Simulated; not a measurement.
# Li2Zn2P2, a composed functional: a self-consistent calculation at fixed positions

Program: an electronic-structure code (development build), plane waves with its own PAW datasets. The cell is strained, with displaced atoms. It was generated, and needn't be a real material.

## Input

Lengths are in Å, energies in eV and positions fractional. Keys for the starting density, mixing and convergence are left out.

```yaml
crystal:
  lattice:
    - [-2.775638, 5.455602, 2.803414]
    - [2.804426, 0.031694, 2.768815]
    - [2.87738, 2.799303, -0.041261]
  atoms:
    - { symbol: Li, position: [0.389825, 0.131991, 0.710425] }
    - { symbol: Li, position: [0.884632, 0.631392, 0.760809] }
    - { symbol: Zn, position: [0.169612, 0.347787, 0.211973] }
    - { symbol: Zn, position: [0.616094, 0.851058, 0.23136] }
    - { symbol: P, position: [0.02188, 0.013187, 0.943528] }
    - { symbol: P, position: [0.512386, 0.525735, 0.020631] }
kpoints:
  mp_grid: { grid: [3, 5, 6], shift: [0.0, 0.0, 0.5] }
magnetization:
  spin_polarized: false
scf:
  occupations: { method: gaussian, width: 0.02 }
  lower_state_search: "off"
hamiltonian:
  pseudopotentials: { kind: paw }
  xc: { exchange: rpbe, correlation: lyp }
basis:
  ecutwfc: 420
```

## Result

- Free energy: -8582.0855 eV per cell, -1430.3476 eV per atom (its zero depends on the PAW datasets)
- Energy extrapolated to zero smearing: -8582.0855 eV per cell
- Valence electrons: 40
- k-points at the start of the run: 45
- Spin: not polarised

Electrons near each atom are the smooth valence density's integral over a sphere (radii in Å: Li 1.40, Zn 1.40, P 1.39). The spheres may overlap, only waves up to 11 Å⁻¹ are summed, and the values aren't ionic charges.

| Atom | Electrons |
|---|---|
| Li 1 | 3.32 |
| Li 2 | 3.11 |
| Zn 3 | 11.56 |
| Zn 4 | 11.59 |
| P 5 | 4.75 |
| P 6 | 5.10 |

Long-wave Fourier components of the smooth valence density, as the integral over the cell of the density times exp(-iG·r), in electrons:

| h k l | d, Å | Re | Im |
|---|---|---|---|
| 1 0 0 | 6.412 | -2.86 | -2.48 |
| 0 1 1 | 3.411 | -1.02 | 0.67 |
| 1 0 1 | 3.377 | -1.05 | 2.69 |
| 0 1 0 | 3.352 | 0.14 | 0.06 |
| 0 0 1 | 3.293 | 7.17 | -13.0 |
| 1 1 1 | 3.229 | 0.21 | 12.6 |
| 2 0 0 | 3.206 | 1.13 | -13.1 |
| 1 -1 0 | 3.181 | 8.70 | 12.7 |
| 1 -1 -1 | 2.832 | -14.7 | 7.08 |
| 1 1 0 | 2.798 | -16.5 | -1.10 |
| 2 0 1 | 2.755 | -16.0 | 0.62 |
| 1 0 -1 | 2.622 | 2.02 | -3.49 |
| 2 1 1 | 2.544 | 2.86 | -2.21 |
| 2 -1 0 | 2.521 | 2.02 | -4.95 |

This state isn't known to be the ground state.
